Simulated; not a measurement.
# Pb5Br6S2, PBEsol: a self-consistent calculation at fixed positions

Program: an electronic-structure code (development build), plane waves with its own PAW datasets. The cell is a known structure type with other elements put in, at an estimated volume. It was generated, and needn't be a real material.

## Input

Lengths are in Å, energies in eV and positions fractional. Keys for the starting density, mixing and convergence are left out.

```yaml
crystal:
  lattice:
    - [0.0, 4.226796, 0.0]
    - [6.829367, -2.113398, 0.0]
    - [1.938887, 0.0, -13.726332]
  atoms:
    - { symbol: Pb, position: [0.0, 0.0, 0.0] }
    - { symbol: Br, position: [0.3637, 0.7274, 0.936] }
    - { symbol: Br, position: [0.6363, 0.2726, 0.064] }
    - { symbol: Br, position: [0.1185, 0.237, 0.7957] }
    - { symbol: Br, position: [0.8815, 0.763, 0.2043] }
    - { symbol: Pb, position: [0.1266, 0.2532, 0.5367] }
    - { symbol: Pb, position: [0.8734, 0.7468, 0.4633] }
    - { symbol: Pb, position: [0.2164, 0.4328, 0.2394] }
    - { symbol: Pb, position: [0.7836, 0.5672, 0.7606] }
    - { symbol: S, position: [0.2803, 0.5606, 0.4057] }
    - { symbol: S, position: [0.7197, 0.4394, 0.5943] }
    - { symbol: Br, position: [0.4266, 0.8532, 0.6435] }
    - { symbol: Br, position: [0.5734, 0.1468, 0.3565] }
kpoints:
  mp_grid: { grid: [5, 3, 2], shift: [0.5, 0.5, 0.0] }
magnetization:
  spin_polarized: false
scf:
  occupations: { method: gaussian, width: 0.1545 }
  lower_state_search: "off"
hamiltonian:
  pseudopotentials: { kind: paw }
  xc: pbesol
basis:
  ecutwfc: 420
```

## Result

- Free energy: -76972.8247 eV per cell, -5920.9865 eV per atom (its zero depends on the PAW datasets)
- Energy extrapolated to zero smearing: -76972.8247 eV per cell
- Valence electrons: 124
- k-points at the start of the run: 16
- Spin: not polarised

Electrons near each atom are the smooth valence density's integral over a sphere (radii in Å: Pb 1.40, Br 1.40, S 1.32). The spheres may overlap, only waves up to 11 Å⁻¹ are summed, and the values aren't ionic charges.

| Atom | Electrons |
|---|---|
| Pb 1 | 11.80 |
| Br 2 | 6.02 |
| Br 3 | 6.02 |
| Br 4 | 6.03 |
| Br 5 | 6.03 |
| Pb 6 | 11.98 |
| Pb 7 | 11.98 |
| Pb 8 | 11.84 |
| Pb 9 | 11.84 |
| S 10 | 5.44 |
| S 11 | 5.44 |
| Br 12 | 6.01 |
| Br 13 | 6.01 |

Long-wave Fourier components of the smooth valence density, as its integral over the cell times exp(-iG·r), in electrons:

| h k l | d, Å | Re | Im |
|---|---|---|---|
| 0 0 1 | 13.726 | -12.7 | 0.00 |
| 0 0 2 | 6.863 | 9.22 | 0.00 |
| 0 1 0 | 6.762 | -13.4 | 0.00 |
| 0 1 1 | 6.433 | 10.1 | 0.00 |
| 0 1 -1 | 5.755 | 15.1 | 0.00 |
| 0 1 2 | 5.194 | 15.8 | 0.00 |
| 0 0 3 | 4.575 | -3.02 | 0.00 |
| 0 1 -2 | 4.512 | 29.4 | 0.00 |
| 0 1 3 | 4.062 | 21.4 | 0.00 |
| 1 0 0 | 4.034 | 18.1 | 0.00 |
| 1 -1 0 | 4.034 | 18.1 | 0.00 |
| 1 0 1 | 3.915 | -9.05 | 0.00 |
| 1 -1 -1 | 3.915 | -9.05 | 0.00 |
| 1 0 -1 | 3.828 | 7.55 | 0.00 |

This state isn't known to be the ground state.
